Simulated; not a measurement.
# Ba6O18Na3Os3, r2SCAN: a self-consistent calculation at fixed positions

Program: an electronic-structure code (development build), plane waves with its own PAW datasets. The cell is a slab in vacuum. It was generated, and needn't be a real material.

## Input

Lengths are in Å, energies in eV and positions fractional. Keys for the starting density, mixing and convergence are left out.

```yaml
crystal:
  lattice:
    - [5.993515, 0.0, 0.0]
    - [2.997627, -5.158893, 0.0]
    - [0.0, 0.0, 30.23489879]
  atoms:
    - { symbol: Ba, position: [0.599331, 0.488177, 0.39299469] }
    - { symbol: Ba, position: [0.924755, 0.846576, 0.55552183] }
    - { symbol: Ba, position: [0.239445, 0.141102, 0.71297263] }
    - { symbol: Ba, position: [0.894599, 0.838622, 0.31561868] }
    - { symbol: Ba, position: [0.19671, 0.21497, 0.47683485] }
    - { symbol: Ba, position: [0.556211, 0.552756, 0.63138499] }
    - { symbol: O, position: [0.360908, 0.340942, 0.31371679] }
    - { symbol: O, position: [0.658153, 0.704502, 0.47861905] }
    - { symbol: O, position: [0.030904, 0.997425, 0.6370637] }
    - { symbol: O, position: [0.488207, 0.032496, 0.38863023] }
    - { symbol: O, position: [0.847306, 0.309102, 0.54974178] }
    - { symbol: O, position: [0.193572, 0.723071, 0.7101251] }
    - { symbol: O, position: [0.054783, 0.06366, 0.39020111] }
    - { symbol: O, position: [0.409207, 0.360878, 0.5419446] }
    - { symbol: O, position: [0.728743, 0.695977, 0.71153497] }
    - { symbol: O, position: [0.894173, 0.353534, 0.3227522] }
    - { symbol: O, position: [0.244466, 0.677099, 0.48717143] }
    - { symbol: O, position: [0.627226, 0.972119, 0.63767178] }
    - { symbol: O, position: [0.056486, 0.518658, 0.38782027] }
    - { symbol: O, position: [0.418504, 0.805599, 0.54955789] }
    - { symbol: O, position: [0.739664, 0.156866, 0.71886792] }
    - { symbol: O, position: [0.363365, 0.901544, 0.3193391] }
    - { symbol: O, position: [0.680927, 0.242282, 0.47699504] }
    - { symbol: O, position: [0.027353, 0.565274, 0.63186394] }
    - { symbol: Na, position: [0.578251, 0.533313, 0.28113208] }
    - { symbol: Na, position: [0.887584, 0.879532, 0.43098594] }
    - { symbol: Na, position: [0.234708, 0.190779, 0.59397159] }
    - { symbol: Os, position: [0.240493, 0.185414, 0.35110486] }
    - { symbol: Os, position: [0.550408, 0.508653, 0.51550119] }
    - { symbol: Os, position: [0.880727, 0.837909, 0.67637164] }
kpoints:
  mp_grid: { grid: [4, 4, 1], shift: [0.0, 0.5, 0.0] }
magnetization:
  spin_polarized: false
scf:
  occupations: { method: fermi_dirac }
  lower_state_search: "off"
hamiltonian:
  pseudopotentials: { kind: paw }
  xc: r2scan
efield:
  axis: 3
  dipole_correction: true
basis:
  ecutwfc: 500
```

## Result

- Free energy: -84690.8932 eV per cell, -2823.0298 eV per atom (its zero depends on the PAW datasets)
- Energy extrapolated to zero smearing: -84690.6352 eV per cell
- Valence electrons: 243
- k-points at the start of the run: 8
- Spin: not polarised

Electrons near each atom are the smooth valence density's integral over a sphere (radii in Å: Ba 1.40, O 0.95, Na 1.40, Os 1.40). The spheres may overlap, only waves up to 11 Å⁻¹ are summed, and the values aren't ionic charges.

| Atom | Electrons |
|---|---|
| Ba 1 | 7.36 |
| Ba 2 | 7.37 |
| Ba 3 | 7.30 |
| Ba 4 | 7.32 |
| Ba 5 | 7.32 |
| Ba 6 | 7.33 |
| O 7 | 5.74 |
| O 8 | 5.67 |
| O 9 | 5.68 |
| O 10 | 5.84 |
| O 11 | 5.75 |
| O 12 | 5.62 |
| O 13 | 5.69 |
| O 14 | 5.92 |
| O 15 | 5.66 |
| O 16 | 5.71 |
| O 17 | 5.81 |
| O 18 | 5.82 |
| O 19 | 5.66 |
| O 20 | 5.76 |
| O 21 | 5.51 |
| O 22 | 5.82 |
| O 23 | 5.80 |
| O 24 | 5.70 |
| Na 25 | 8.50 |
| Na 26 | 8.48 |
| Na 27 | 8.44 |
| Os 28 | 16.43 |
| Os 29 | 16.95 |
| Os 30 | 15.85 |

Long-wave Fourier components of the smooth valence density, as the integral over the cell of the density times exp(-iG·r), in electrons:

| h k l | d, Å | Re | Im |
|---|---|---|---|
| 0 0 1 | 30.235 | -162 | 5.29 |
| 0 0 2 | 15.117 | 10.3 | 0.44 |
| 0 0 3 | 10.078 | 55.5 | -5.61 |
| 0 0 4 | 7.559 | -10.4 | -4.54 |
| 0 0 5 | 6.047 | -43.3 | 19.5 |
| 1 1 0 | 5.183 | 1.66 | -2.24 |
| 1 0 0 | 5.182 | -1.22 | 2.91 |
| 0 1 0 | 5.159 | 1.80 | 2.02 |
| 1 1 1 | 5.108 | -23.0 | 6.63 |
| 1 1 -1 | 5.108 | 12.6 | -1.12 |
| 1 0 1 | 5.108 | -8.66 | 11.2 |
| 1 0 -1 | 5.108 | 17.3 | -12.3 |
| 0 1 1 | 5.085 | -16.6 | 12.9 |
| 0 1 -1 | 5.085 | 22.7 | -10.5 |

This state isn't known to be the ground state.
